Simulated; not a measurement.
# YGa4Ti2, PBE: a self-consistent calculation at fixed positions

Program: an electronic-structure code (development build), plane waves with its own PAW datasets. The cell is strained, with displaced atoms. It was generated, and needn't be a real material.

## Input

Lengths are in Å, energies in eV and positions fractional. Keys for the starting density, mixing and convergence are left out.

```yaml
crystal:
  lattice:
    - [-3.525909, 3.480621, 2.902778]
    - [3.398364, -3.50898, 2.781382]
    - [3.411573, 3.394644, -2.937487]
  atoms:
    - { symbol: "Y", position: [0.939757, 0.963247, 0.968498] }
    - { symbol: Ga, position: [0.310244, 0.316827, 0.550968] }
    - { symbol: Ga, position: [0.331542, 0.758821, 0.102485] }
    - { symbol: Ga, position: [0.697716, 0.69224, 0.441823] }
    - { symbol: Ga, position: [0.700714, 0.388007, 0.033958] }
    - { symbol: Ti, position: [0.755714, 0.263181, 0.485092], spin: 1, spin_axis: [0.07137, -0.57704, -0.81359] }
    - { symbol: Ti, position: [0.272368, 0.821101, 0.530582], spin: 1, spin_axis: [-0.93447, 0.35531, -0.02277] }
kpoints:
  mp_grid: { grid: [4, 4, 4], shift: [0.5, 0.0, 0.5] }
magnetization:
  noncollinear: true
  spin_orbit: false
scf:
  occupations: { method: fermi_dirac }
hamiltonian:
  pseudopotentials: { kind: paw }
  xc: pbe
basis:
  ecutwfc: 420
```

## Result

- Free energy: -23981.6921 eV per cell, -3425.9560 eV per atom (its zero depends on the PAW datasets)
- Energy extrapolated to zero smearing: -23981.5953 eV per cell
- Valence electrons: 87
- k-points at the start of the run: 32
- Spin: spinor wavefunctions, with every site's spin moment under 0.01 μB

Electrons near each atom are the smooth valence density's integral over a sphere (radii in Å: Y 1.40, Ga 1.40, Ti 1.40). The spheres may overlap, only waves up to 11 Å⁻¹ are summed, and the values aren't ionic charges.

| Atom | Electrons |
|---|---|
| Y 1 | 8.98 |
| Ga 2 | 12.15 |
| Ga 3 | 12.17 |
| Ga 4 | 12.37 |
| Ga 5 | 12.10 |
| Ti 6 | 10.89 |
| Ti 7 | 10.85 |

Long-wave Fourier components of the smooth valence density, as its integral over the cell times exp(-iG·r), in electrons:

| h k l | d, Å | Re | Im |
|---|---|---|---|
| 1 -1 0 | 4.918 | -3.13 | -7.54 |
| 0 0 1 | 4.755 | -12.6 | -6.96 |
| 1 0 -1 | 4.461 | 2.01 | 0.07 |
| 0 1 -1 | 4.402 | -4.72 | 0.77 |
| 1 0 0 | 4.354 | -10.0 | 3.91 |
| 0 1 0 | 4.265 | -5.30 | 4.80 |
| 1 -1 1 | 3.436 | -6.95 | 4.38 |
| 1 -1 -1 | 3.401 | -8.30 | -7.93 |
| 1 1 -1 | 2.840 | 24.8 | 2.57 |
| 2 -1 -1 | 2.757 | 18.2 | 11.2 |
| 2 -1 0 | 2.740 | 13.4 | 6.52 |
| 1 -2 1 | 2.715 | 23.8 | 7.98 |
| 1 0 -2 | 2.709 | 13.3 | -0.17 |
| 0 1 -2 | 2.705 | -3.71 | -5.80 |

This state isn't known to be the ground state.
